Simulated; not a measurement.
# Ru3Gd3Si3, PBE: a self-consistent calculation at fixed positions

Program: an electronic-structure code (development build), plane waves with its own PAW datasets. The cell is a known structure type with other elements put in, at an estimated volume. It was generated, and needn't be a real material.

## Input

Lengths are in Å, energies in eV and positions fractional. Keys for the starting density, mixing and convergence are left out.

```yaml
crystal:
  lattice:
    - [3.630089, 6.287498, 0.0]
    - [-3.630089, 6.287498, 0.0]
    - [0.0, 0.0, 3.988329]
  atoms:
    - { symbol: Ru, position: [0.248, 0.752, 0.0] }
    - { symbol: Ru, position: [0.752, 0.0, 0.0] }
    - { symbol: Ru, position: [0.0, 0.248, 0.0] }
    - { symbol: Gd, position: [0.58, 0.42, 0.5] }
    - { symbol: Gd, position: [0.42, 0.0, 0.5] }
    - { symbol: Gd, position: [0.0, 0.58, 0.5] }
    - { symbol: Si, position: [0.0, 0.0, 0.5] }
    - { symbol: Si, position: [0.3333, 0.3334, 0.0] }
    - { symbol: Si, position: [0.6667, 0.6666, 0.0] }
kpoints:
  mp_grid: { grid: [3, 3, 5], shift: [0.0, 0.0, 0.0] }
magnetization:
  spin_polarized: false
scf:
  occupations: { method: fermi_dirac }
  lower_state_search: "off"
hamiltonian:
  pseudopotentials: { kind: paw }
  xc: pbe
basis:
  ecutwfc: 420
```

## Result

- Free energy: -47523.7224 eV per cell, -5280.4136 eV per atom (its zero depends on the PAW datasets)
- Energy extrapolated to zero smearing: -47522.4846 eV per cell
- Valence electrons: 114
- k-points at the start of the run: 12
- Spin: not polarised

Electrons near each atom are the smooth valence density's integral over a sphere (radii in Å: Ru 1.40, Gd 1.40, Si 1.40). The spheres may overlap, only waves up to 11 Å⁻¹ are summed, and the values aren't ionic charges.

| Atom | Electrons |
|---|---|
| Ru 1 | 14.90 |
| Ru 2 | 14.90 |
| Ru 3 | 14.90 |
| Gd 4 | 15.87 |
| Gd 5 | 15.87 |
| Gd 6 | 15.87 |
| Si 7 | 3.31 |
| Si 8 | 3.34 |
| Si 9 | 3.34 |

Long-wave Fourier components of the smooth valence density, as its integral over the cell times exp(-iG·r), in electrons:

| h k l | d, Å | Re | Im |
|---|---|---|---|
| 0 1 0 | 6.287 | 2.76 | 0.00 |
| 1 0 0 | 6.287 | 2.76 | 0.00 |
| 1 1 0 | 6.287 | 2.76 | 0.00 |
| 0 0 1 | 3.988 | -0.88 | 0.00 |
| 1 2 0 | 3.630 | -20.7 | 0.21 |
| 1 -1 0 | 3.630 | -20.7 | 0.21 |
| 2 1 0 | 3.630 | -20.7 | -0.21 |
| 0 1 1 | 3.368 | 16.7 | 0.00 |
| 0 1 -1 | 3.368 | 16.7 | 0.00 |
| 1 0 1 | 3.368 | 16.7 | 0.00 |
| 1 0 -1 | 3.368 | 16.7 | 0.00 |
| 1 1 1 | 3.368 | 16.7 | 0.00 |
| 1 1 -1 | 3.368 | 16.7 | 0.00 |
| 0 2 0 | 3.144 | 12.5 | 0.00 |

This state isn't known to be the ground state.
